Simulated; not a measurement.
# Al2RuLi, PBE: a self-consistent calculation at fixed positions

Program: an electronic-structure code (development build), plane waves with its own PAW datasets. The cell is a known structure type with other elements put in, then strained and with its atoms displaced. It was generated, and needn't be a real material.

## Input

Lengths are in Å, energies in eV and positions fractional. Keys for the starting density, mixing and convergence are left out.

```yaml
crystal:
  lattice:
    - [-0.002445, 2.865097, 2.929473]
    - [2.909066, -0.02147, 2.948498]
    - [2.881075, 2.85613, 0.006521]
  atoms:
    - { symbol: Al, position: [0.2912, 0.235175, 0.216769] }
    - { symbol: Al, position: [0.751874, 0.697338, 0.748324] }
    - { symbol: Ru, position: [0.979013, 0.987217, 0.937288] }
    - { symbol: Li, position: [0.54263, 0.507023, 0.450781] }
kpoints:
  mp_grid: { grid: [5, 5, 5], shift: [0.5, 0.5, 0.5] }
magnetization:
  spin_polarized: false
scf:
  occupations: { method: fermi_dirac }
  lower_state_search: "off"
hamiltonian:
  pseudopotentials: { kind: paw }
  xc: pbe
basis:
  ecutwfc: 420
```

## Result

- Free energy: -7159.4175 eV per cell, -1789.8544 eV per atom (its zero depends on the PAW datasets)
- Energy extrapolated to zero smearing: -7159.3927 eV per cell
- Valence electrons: 25
- k-points at the start of the run: 63
- Spin: not polarised

Electrons near each atom are the smooth valence density's integral over a sphere (radii in Å: Al 1.40, Ru 1.40, Li 1.40). The spheres may overlap, only waves up to 11 Å⁻¹ are summed, and the values aren't ionic charges.

| Atom | Electrons |
|---|---|
| Al 1 | 2.70 |
| Al 2 | 2.67 |
| Ru 3 | 15.69 |
| Li 4 | 3.57 |

Long-wave Fourier components of the smooth valence density, as its integral over the cell times exp(-iG·r), in electrons:

| h k l | d, Å | Re | Im |
|---|---|---|---|
| 0 1 0 | 3.376 | 8.48 | 0.90 |
| 1 0 0 | 3.347 | 8.42 | 2.04 |
| 1 1 1 | 3.342 | 6.93 | 6.21 |
| 0 0 1 | 3.333 | 8.05 | 3.52 |
| 1 1 0 | 2.936 | 10.2 | 1.36 |
| 0 1 1 | 2.896 | 9.32 | 4.51 |
| 1 0 1 | 2.871 | 9.03 | 4.87 |
| 1 2 1 | 2.071 | 6.01 | 3.66 |
| 0 1 -1 | 2.057 | 6.90 | -2.37 |
| 1 0 -1 | 2.053 | 6.82 | -2.30 |
| 1 -1 0 | 2.050 | 7.18 | 0.04 |
| 2 1 1 | 2.048 | 5.63 | 3.55 |
| 1 1 2 | 2.028 | 4.41 | 5.29 |
| 1 2 0 | 1.772 | 2.96 | 1.78 |

This state isn't known to be the ground state.
